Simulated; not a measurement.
# F4Te4Mn2, PBE +U: a self-consistent calculation at fixed positions

Program: an electronic-structure code (development build), plane waves with its own PAW datasets. The cell is a known structure type with other elements put in, then strained and with its atoms displaced. It was generated, and needn't be a real material.

## Input

Lengths are in Å, energies in eV and positions fractional. Keys for the starting density, mixing and convergence are left out.

```yaml
crystal:
  lattice:
    - [-0.017777, 0.242514, 6.313491]
    - [6.829447, -0.065869, -0.019829]
    - [3.360754, 6.206429, -2.90852]
  atoms:
    - { symbol: F, position: [0.147097, 0.18862, 0.287642] }
    - { symbol: F, position: [0.859656, 0.819738, 0.717981] }
    - { symbol: F, position: [0.337823, 0.487203, 0.704832] }
    - { symbol: F, position: [0.61705, 0.523722, 0.292872] }
    - { symbol: Te, position: [0.894704, 0.297668, 0.757048] }
    - { symbol: Te, position: [0.097683, 0.714297, 0.211427] }
    - { symbol: Te, position: [0.615488, 0.102612, 0.179989] }
    - { symbol: Te, position: [0.401229, 0.9554, 0.765463] }
    - { symbol: Mn, position: [0.254124, 0.964948, 0.00579] }
    - { symbol: Mn, position: [0.747071, 0.949633, 0.018642] }
kpoints:
  mp_grid: { grid: [3, 3, 3], shift: [0.0, 0.5, 0.5] }
magnetization:
  spin_polarized: true
scf:
  occupations: { method: fermi_dirac }
hamiltonian:
  pseudopotentials: { kind: paw }
  xc: pbe
  hubbard:
    projectors: all-electron-ortho-atomic
    sites: [{ species: Mn, l: d, u_eff: 5.98 }]
basis:
  ecutwfc: 420
```

## Result

- Free energy: -38935.3630 eV per cell, -3893.5363 eV per atom (its zero depends on the PAW datasets)
- Energy extrapolated to zero smearing: -38935.2608 eV per cell
- Valence electrons: 122
- k-points at the start of the run: 14
- Spin: collinear
- Total spin moment of the cell: about 3.1 μB

Electrons near each atom are the smooth valence density's integral over a sphere (radii in Å: F 0.96, Te 1.40, Mn 1.40). The spheres may overlap, only waves up to 11 Å⁻¹ are summed, and the values aren't ionic charges. The spin moments are the program's own, from other spheres that don't overlap.

| Atom | Electrons | Spin moment, μB |
|---|---|---|
| F 1 | 6.52 | -0.27 |
| F 2 | 6.52 | -0.22 |
| F 3 | 6.52 | -0.28 |
| F 4 | 6.53 | -0.19 |
| Te 5 | 13.80 | -0.66 |
| Te 6 | 14.22 | -0.30 |
| Te 7 | 14.06 | -0.33 |
| Te 8 | 14.13 | -0.35 |
| Mn 9 | 14.62 | 3.72 |
| Mn 10 | 14.85 | 3.54 |

Long-wave Fourier components of the smooth valence density, as its integral over the cell times exp(-iG·r), in electrons:

| h k l | d, Å | Re | Im |
|---|---|---|---|
| 0 0 1 | 6.345 | 31.4 | -0.43 |
| 0 1 0 | 6.062 | 34.7 | 3.31 |
| 0 1 1 | 5.965 | 37.7 | 7.10 |
| 1 0 0 | 5.828 | -0.19 | 0.21 |
| 1 0 -1 | 5.473 | -2.94 | 2.25 |
| 1 -1 -1 | 4.640 | 0.66 | 0.98 |
| 1 1 0 | 4.619 | -1.80 | 2.98 |
| 1 -1 0 | 3.879 | -17.8 | -2.48 |
| 1 1 1 | 3.817 | 16.8 | -0.06 |
| 1 1 -1 | 3.657 | -21.1 | 10.2 |
| 1 0 1 | 3.647 | -1.23 | 1.71 |
| 0 1 -1 | 3.627 | 25.6 | 5.40 |
| 1 -1 -2 | 3.625 | 12.9 | -8.03 |
| 0 1 2 | 3.566 | 22.4 | 0.75 |

This state isn't known to be the ground state.
